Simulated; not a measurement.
# Sb2ZnPb4, PBE: a self-consistent calculation at fixed positions

Program: an electronic-structure code (development build), plane waves with its own PAW datasets. The cell is a known structure type with other elements put in, then strained and with its atoms displaced. It was generated, and needn't be a real material.

## Input

Lengths are in Å, energies in eV and positions fractional. Keys for the starting density, mixing and convergence are left out.

```yaml
crystal:
  lattice:
    - [0.014773, 6.282748, 0.016473]
    - [6.105099, 0.014773, -0.047874]
    - [3.107795, 3.132292, -6.099528]
  atoms:
    - { symbol: Sb, position: [0.467221, 0.500733, 0.989455] }
    - { symbol: Sb, position: [0.777038, 0.253527, 0.497959] }
    - { symbol: Zn, position: [0.035326, 0.023553, 0.930477] }
    - { symbol: Pb, position: [0.325341, 0.359061, 0.801083] }
    - { symbol: Pb, position: [0.59065, 0.17256, 0.221473] }
    - { symbol: Pb, position: [0.887626, 0.816562, 0.774454] }
    - { symbol: Pb, position: [0.153005, 0.653175, 0.218167] }
kpoints:
  mp_grid: { grid: [3, 4, 3], shift: [0.0, 0.0, 0.5] }
magnetization:
  spin_polarized: false
scf:
  occupations: { method: fermi_dirac }
  lower_state_search: "off"
hamiltonian:
  pseudopotentials: { kind: paw }
  xc: pbe
basis:
  ecutwfc: 420
```

## Result

- Free energy: -63906.1973 eV per cell, -9129.4568 eV per atom (its zero depends on the PAW datasets)
- Energy extrapolated to zero smearing: -63906.1267 eV per cell
- Valence electrons: 98
- k-points at the start of the run: 19
- Spin: not polarised

Electrons near each atom are the smooth valence density's integral over a sphere (radii in Å: Sb 1.40, Zn 1.40, Pb 1.40). The spheres may overlap, only waves up to 11 Å⁻¹ are summed, and the values aren't ionic charges.

| Atom | Electrons |
|---|---|
| Sb 1 | 13.80 |
| Sb 2 | 13.13 |
| Zn 3 | 11.51 |
| Pb 4 | 12.36 |
| Pb 5 | 12.19 |
| Pb 6 | 12.17 |
| Pb 7 | 12.23 |

Long-wave Fourier components of the smooth valence density, as its integral over the cell times exp(-iG·r), in electrons:

| h k l | d, Å | Re | Im |
|---|---|---|---|
| 0 0 1 | 6.083 | 19.6 | 4.94 |
| 1 0 0 | 5.595 | 0.65 | 1.57 |
| 1 0 1 | 5.570 | -5.13 | -9.65 |
| 0 1 1 | 5.491 | -6.63 | 12.4 |
| 0 1 0 | 5.422 | -5.91 | -13.0 |
| 1 1 1 | 4.389 | 9.62 | 2.84 |
| 1 -1 0 | 4.368 | 9.82 | -3.87 |
| 1 -1 -1 | 3.573 | 31.1 | -37.5 |
| 1 1 2 | 3.572 | 28.3 | -28.4 |
| 1 1 0 | 3.546 | 26.1 | 30.0 |
| 1 -1 1 | 3.523 | 26.7 | 35.5 |
| 1 0 -1 | 3.416 | -4.33 | -23.6 |
| 0 1 2 | 3.403 | 0.48 | -8.19 |
| 1 0 2 | 3.399 | 0.16 | 15.0 |

This state isn't known to be the ground state.
